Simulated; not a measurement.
# Ho3Ag2CdGe3, r2SCAN: a self-consistent calculation at fixed positions

Program: an electronic-structure code (development build), plane waves with its own PAW datasets. The cell is a crystal's, with a point defect. It was generated, and needn't be a real material.

## Input

Lengths are in Å, energies in eV and positions fractional. Keys for the starting density, mixing and convergence are left out.

```yaml
crystal:
  lattice:
    - [7.111123, -0.072348, -0.005533]
    - [-3.618217, 6.01542, -0.003593]
    - [-0.003269, -0.004338, 4.140382]
  atoms:
    - { symbol: Ho, position: [0.565287, 0.002377, 0.012286] }
    - { symbol: Ho, position: [0.419967, 0.42119, 0.992058] }
    - { symbol: Ho, position: [0.007988, 0.564825, 0.987024] }
    - { symbol: Ag, position: [0.326985, 0.672302, 0.489619] }
    - { symbol: Cd, position: [0.65776, 0.328415, 0.471613] }
    - { symbol: Ag, position: [0.992541, 0.003436, 0.993418] }
    - { symbol: Ge, position: [0.23231, 0.998288, 0.488273] }
    - { symbol: Ge, position: [0.764954, 0.766803, 0.443637] }
    - { symbol: Ge, position: [0.979879, 0.253311, 0.458372] }
kpoints:
  mp_grid: { grid: [3, 3, 4], shift: [0.0, 0.5, 0.0] }
magnetization:
  spin_polarized: false
scf:
  occupations: { method: gaussian, width: 0.04 }
  lower_state_search: standard
hamiltonian:
  pseudopotentials: { kind: paw }
  xc: r2scan
basis:
  ecutwfc: 500
```

## Result

- Free energy: -70370.1402 eV per cell, -7818.9045 eV per atom (its zero depends on the PAW datasets)
- Energy extrapolated to zero smearing: -70370.1045 eV per cell
- Valence electrons: 163
- k-points at the start of the run: 19
- Spin: not polarised

Electrons near each atom are the smooth valence density's integral over a sphere (radii in Å: Ho 1.40, Ag 1.40, Cd 1.40, Ge 1.40). The spheres may overlap, only waves up to 11 Å⁻¹ are summed, and the values aren't ionic charges.

| Atom | Electrons |
|---|---|
| Ho 1 | 19.05 |
| Ho 2 | 18.99 |
| Ho 3 | 19.03 |
| Ag 4 | 18.39 |
| Cd 5 | 19.21 |
| Ag 6 | 18.35 |
| Ge 7 | 13.03 |
| Ge 8 | 13.01 |
| Ge 9 | 13.07 |

Long-wave Fourier components of the smooth valence density, as its integral over the cell times exp(-iG·r), in electrons:

| h k l | d, Å | Re | Im |
|---|---|---|---|
| 1 -1 0 | 6.167 | -5.11 | 0.36 |
| 1 0 0 | 6.056 | -0.34 | -0.12 |
| 0 1 0 | 5.978 | -0.53 | -2.80 |
| 0 0 1 | 4.140 | 0.06 | -10.0 |
| 2 -1 0 | 3.555 | 13.4 | 0.33 |
| 1 -2 0 | 3.508 | 18.2 | 2.79 |
| 1 1 0 | 3.446 | 15.7 | 7.96 |
| 1 -1 -1 | 3.438 | 5.23 | 3.40 |
| 1 -1 1 | 3.437 | 7.68 | 2.80 |
| 1 0 -1 | 3.422 | -1.12 | -2.75 |
| 1 0 1 | 3.414 | 9.67 | -0.88 |
| 0 1 -1 | 3.407 | 4.78 | 0.77 |
| 0 1 1 | 3.400 | 3.32 | -2.70 |
| 2 -2 0 | 3.084 | 25.2 | -3.90 |

This state isn't known to be the ground state.
